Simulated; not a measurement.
# Ir2Mn6N, a composed functional: a self-consistent calculation at fixed positions

Program: an electronic-structure code (development build), plane waves with its own PAW datasets. The cell is a crystal's, with a point defect. It was generated, and needn't be a real material.

## Input

Lengths are in Å, energies in eV and positions fractional. Keys for the starting density, mixing and convergence are left out.

```yaml
crystal:
  lattice:
    - [3.966794, 3.9e-05, -3.966755]
    - [2.2e-05, 3.966768, -1.7e-05]
    - [3.966774, 5.0e-06, 3.966736]
  atoms:
    - { symbol: Ir, position: [0.015972, 0.017039, 0.990147] }
    - { symbol: Ir, position: [0.520807, 0.024481, 0.504877] }
    - { symbol: Mn, position: [0.254323, 0.534725, 0.787577] }
    - { symbol: Mn, position: [0.735537, 0.504124, 0.239572] }
    - { symbol: Mn, position: [0.004348, 0.0188, 0.491149] }
    - { symbol: Mn, position: [0.483143, 0.992712, 0.007687] }
    - { symbol: Mn, position: [0.239039, 0.492675, 0.243843] }
    - { symbol: Mn, position: [0.74495, 0.497407, 0.754138] }
    - { symbol: "N", position: [0.998618, 0.495142, 0.50292] }
kpoints:
  mp_grid: { grid: [3, 5, 3], shift: [0.5, 0.5, 0.5] }
magnetization:
  spin_polarized: false
scf:
  occupations: { method: fermi_dirac }
  lower_state_search: "off"
hamiltonian:
  pseudopotentials: { kind: paw }
  xc: { exchange: { b88: 0.81, slater: 0.19 }, correlation: lda }
basis:
  ecutwfc: 420
```

## Result

- Free energy: -47851.6592 eV per cell, -5316.8510 eV per atom (its zero depends on the PAW datasets)
- Energy extrapolated to zero smearing: -47851.3940 eV per cell
- Valence electrons: 129
- k-points at the start of the run: 23
- Spin: not polarised

Electrons near each atom are the smooth valence density's integral over a sphere (radii in Å: Ir 1.40, Mn 1.40, N 1.02). The spheres may overlap, only waves up to 11 Å⁻¹ are summed, and the values aren't ionic charges.

| Atom | Electrons |
|---|---|
| Ir 1 | 15.87 |
| Ir 2 | 15.79 |
| Mn 3 | 14.53 |
| Mn 4 | 14.47 |
| Mn 5 | 14.83 |
| Mn 6 | 14.42 |
| Mn 7 | 14.63 |
| Mn 8 | 14.56 |
| N 9 | 5.00 |

Long-wave Fourier components of the smooth valence density, as its integral over the cell times exp(-iG·r), in electrons:

| h k l | d, Å | Re | Im |
|---|---|---|---|
| 1 0 0 | 5.610 | 3.40 | -1.33 |
| 0 0 1 | 5.610 | 0.47 | -0.31 |
| 1 0 1 | 3.967 | -3.80 | -6.11 |
| 0 1 0 | 3.967 | -3.14 | -2.06 |
| 1 0 -1 | 3.967 | -2.93 | -5.97 |
| 1 1 0 | 3.239 | -0.64 | -2.97 |
| 0 1 1 | 3.239 | -2.60 | 3.27 |
| 0 1 -1 | 3.239 | 1.94 | 2.67 |
| 1 -1 0 | 3.239 | -4.39 | 0.13 |
| 1 1 1 | 2.805 | 2.39 | 0.79 |
| 2 0 0 | 2.805 | 1.29 | -5.95 |
| 1 1 -1 | 2.805 | 1.55 | -6.23 |
| 0 0 2 | 2.805 | 2.78 | 3.62 |
| 1 -1 1 | 2.805 | 1.97 | -2.02 |

This state isn't known to be the ground state.
